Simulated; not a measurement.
# Cu5Gd, a composed functional: a self-consistent calculation at fixed positions

Program: an electronic-structure code (development build), plane waves with its own PAW datasets. The cell is a slab in vacuum. It was generated, and needn't be a real material.

## Input

Lengths are in Å, energies in eV and positions fractional. Keys for the starting density, mixing and convergence are left out.

```yaml
crystal:
  lattice:
    - [4.960452, 0.0, 0.0]
    - [-2.47838, -4.299916, 0.0]
    - [0.0, 0.0, 14.768601]
  atoms:
    - { symbol: Cu, position: [0.683231, 0.354499, 0.065533] }
    - { symbol: Cu, position: [0.345133, 0.680104, 0.072449] }
    - { symbol: Gd, position: [0.980973, 0.972834, 0.069888] }
    - { symbol: Cu, position: [0.004201, 0.487454, 0.211747] }
    - { symbol: Cu, position: [0.50545, 0.496926, 0.206308] }
    - { symbol: Cu, position: [0.508312, 0.007521, 0.202499] }
kpoints:
  mp_grid: { grid: [4, 4, 1], shift: [0.0, 0.5, 0.0] }
magnetization:
  spin_polarized: false
scf:
  occupations: { method: fermi_dirac, width: 0.0991 }
  lower_state_search: "off"
hamiltonian:
  pseudopotentials: { kind: paw }
  xc:
    exchange: { pbe: { weight: 1.0, kappa: 0.739, mu: 0.2218 } }
    correlation: pbesol
basis:
  ecutwfc: 420
```

## Result

- Free energy: -42488.7572 eV per cell, -7081.4595 eV per atom (its zero depends on the PAW datasets)
- Energy extrapolated to zero smearing: -42488.2742 eV per cell
- Valence electrons: 113
- k-points at the start of the run: 8
- Spin: not polarised

Electrons near each atom are the smooth valence density's integral over a sphere (radii in Å: Cu 1.40, Gd 1.40). The spheres may overlap, only waves up to 11 Å⁻¹ are summed, and the values aren't ionic charges.

| Atom | Electrons |
|---|---|
| Cu 1 | 18.53 |
| Cu 2 | 18.57 |
| Gd 3 | 15.89 |
| Cu 4 | 18.54 |
| Cu 5 | 18.59 |
| Cu 6 | 18.61 |

Long-wave Fourier components of the smooth valence density, as its integral over the cell times exp(-iG·r), in electrons:

| h k l | d, Å | Re | Im |
|---|---|---|---|
| 0 0 1 | 14.769 | 64.9 | -77.4 |
| 0 0 2 | 7.384 | -12.7 | -67.9 |
| 0 0 3 | 4.923 | -24.4 | -11.7 |
| 0 1 0 | 4.300 | -20.5 | 1.75 |
| 1 0 0 | 4.298 | -19.4 | 4.04 |
| 1 -1 0 | 4.296 | -19.5 | -0.07 |
| 0 1 1 | 4.128 | -7.38 | 20.3 |
| 0 1 -1 | 4.128 | -7.36 | -14.6 |
| 1 0 1 | 4.127 | -6.42 | 19.8 |
| 1 0 -1 | 4.127 | -9.73 | -13.3 |
| 1 -1 1 | 4.125 | -6.10 | 15.9 |
| 1 -1 -1 | 4.125 | -8.18 | -17.8 |
| 0 1 2 | 3.716 | 13.9 | 13.3 |
| 0 1 -2 | 3.716 | 8.73 | -6.12 |

This state isn't known to be the ground state.
